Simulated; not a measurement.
# I2S2Cu2F2, PBE: a self-consistent calculation at fixed positions

Program: an electronic-structure code (development build), plane waves with its own PAW datasets. The cell is a known structure type with other elements put in, then strained and with its atoms displaced. It was generated, and needn't be a real material.

## Input

Lengths are in Å, energies in eV and positions fractional. Keys for the starting density, mixing and convergence are left out.

```yaml
crystal:
  lattice:
    - [4.285243, -0.025589, 0.00789]
    - [-0.025589, 4.070695, -0.107403]
    - [0.017269, -0.235086, 9.351064]
  atoms:
    - { symbol: I, position: [0.288129, 0.266174, 0.190245] }
    - { symbol: I, position: [0.740764, 0.721869, 0.803813] }
    - { symbol: S, position: [0.267369, 0.235095, 0.654672] }
    - { symbol: S, position: [0.740472, 0.736882, 0.309275] }
    - { symbol: Cu, position: [0.207289, 0.749715, 0.986736] }
    - { symbol: Cu, position: [0.774447, 0.237032, 0.969658] }
    - { symbol: F, position: [0.254186, 0.807866, 0.500773] }
    - { symbol: F, position: [0.73232, 0.25505, 0.510247] }
kpoints:
  mp_grid: { grid: [4, 5, 2], shift: [0.0, 0.0, 0.5] }
magnetization:
  spin_polarized: false
scf:
  occupations: { method: gaussian, width: 0.0815 }
  lower_state_search: "off"
hamiltonian:
  pseudopotentials: { kind: paw }
  xc: pbe
basis:
  ecutwfc: 420
```

## Result

- Free energy: -31688.8213 eV per cell, -3961.1027 eV per atom (its zero depends on the PAW datasets)
- Energy extrapolated to zero smearing: -31688.8073 eV per cell
- Valence electrons: 98
- k-points at the start of the run: 20
- Spin: not polarised

Electrons near each atom are the smooth valence density's integral over a sphere (radii in Å: I 1.40, S 1.32, Cu 1.40, F 0.96). The spheres may overlap, only waves up to 11 Å⁻¹ are summed, and the values aren't ionic charges.

| Atom | Electrons |
|---|---|
| I 1 | 14.90 |
| I 2 | 15.06 |
| S 3 | 4.74 |
| S 4 | 4.78 |
| Cu 5 | 18.30 |
| Cu 6 | 18.38 |
| F 7 | 6.50 |
| F 8 | 6.50 |

Long-wave Fourier components of the smooth valence density, as its integral over the cell times exp(-iG·r), in electrons:

| h k l | d, Å | Re | Im |
|---|---|---|---|
| 0 0 1 | 9.342 | 28.6 | 5.09 |
| 0 0 2 | 4.671 | 20.3 | 6.40 |
| 1 0 0 | 4.285 | 1.66 | 0.84 |
| 0 1 0 | 4.066 | -0.12 | -0.38 |
| 1 0 1 | 3.900 | -11.7 | 3.19 |
| 1 0 -1 | 3.890 | 24.6 | -2.12 |
| 0 1 -1 | 3.801 | 12.1 | 0.95 |
| 0 1 1 | 3.660 | -15.5 | 0.77 |
| 1 0 2 | 3.163 | -12.5 | 0.75 |
| 1 0 -2 | 3.152 | 28.0 | -5.28 |
| 0 1 -2 | 3.148 | 20.4 | -0.54 |
| 0 0 3 | 3.114 | 2.37 | 13.5 |
| 0 1 2 | 2.992 | -9.63 | -0.97 |
| 1 -1 0 | 2.968 | -14.0 | -6.08 |

This state isn't known to be the ground state.
